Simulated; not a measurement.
# Sb4Rh4, r2SCAN: a self-consistent calculation at fixed positions

Program: an electronic-structure code (development build), plane waves with its own PAW datasets. The cell is a crystal's, with a point defect. It was generated, and needn't be a real material.

## Input

Lengths are in Å, energies in eV and positions fractional. Keys for the starting density, mixing and convergence are left out.

```yaml
crystal:
  lattice:
    - [2.011218, 3.505733, -5.617267]
    - [-2.016769, 3.497336, -0.007197]
    - [2.048925, 3.504301, 5.629884]
  atoms:
    - { symbol: Sb, position: [0.051185, 0.327662, 0.300917] }
    - { symbol: Sb, position: [0.539898, 0.319287, 0.802116] }
    - { symbol: Sb, position: [0.459406, 0.663143, 0.198885] }
    - { symbol: Rh, position: [0.963097, 0.672975, 0.710208] }
    - { symbol: Rh, position: [0.003956, 0.000557, 0.997643] }
    - { symbol: Sb, position: [0.501329, 0.006888, 0.506811] }
    - { symbol: Rh, position: [0.235437, 0.012718, 0.744125] }
    - { symbol: Rh, position: [0.763855, 0.995059, 0.250023] }
kpoints:
  mp_grid: { grid: [3, 5, 3], shift: [0.0, 0.0, 0.5] }
magnetization:
  spin_polarized: false
scf:
  occupations: { method: fermi_dirac }
  lower_state_search: "off"
hamiltonian:
  pseudopotentials: { kind: paw }
  xc: r2scan
basis:
  ecutwfc: 500
```

## Result

- Free energy: -51656.5489 eV per cell, -6457.0686 eV per atom (its zero depends on the PAW datasets)
- Energy extrapolated to zero smearing: -51656.4485 eV per cell
- Valence electrons: 128
- k-points at the start of the run: 23
- Spin: not polarised

Electrons near each atom are the smooth valence density's integral over a sphere (radii in Å: Sb 1.40, Rh 1.40). The spheres may overlap, only waves up to 11 Å⁻¹ are summed, and the values aren't ionic charges.

| Atom | Electrons |
|---|---|
| Sb 1 | 13.25 |
| Sb 2 | 13.25 |
| Sb 3 | 13.23 |
| Rh 4 | 16.14 |
| Rh 5 | 16.29 |
| Sb 6 | 13.40 |
| Rh 7 | 16.41 |
| Rh 8 | 16.39 |

Long-wave Fourier components of the smooth valence density, as its integral over the cell times exp(-iG·r), in electrons:

| h k l | d, Å | Re | Im |
|---|---|---|---|
| 0 0 1 | 5.970 | 2.15 | 3.14 |
| 1 0 0 | 5.939 | 6.96 | -0.87 |
| 1 0 -1 | 5.623 | -4.25 | -1.92 |
| 1 1 0 | 3.804 | 1.33 | 3.31 |
| 0 1 1 | 3.796 | 0.89 | 0.87 |
| 1 0 1 | 3.510 | 23.5 | 2.53 |
| 1 1 1 | 3.501 | 25.3 | -2.64 |
| 0 1 0 | 3.498 | 26.4 | 0.30 |
| 1 0 -2 | 3.315 | -1.75 | -1.07 |
| 2 0 -1 | 3.299 | 0.41 | -3.19 |
| 0 0 2 | 2.985 | -32.3 | -1.07 |
| 1 1 -1 | 2.978 | 31.4 | 2.01 |
| 2 1 0 | 2.973 | -33.1 | 0.94 |
| 0 1 2 | 2.972 | 30.8 | -2.51 |

This state isn't known to be the ground state.
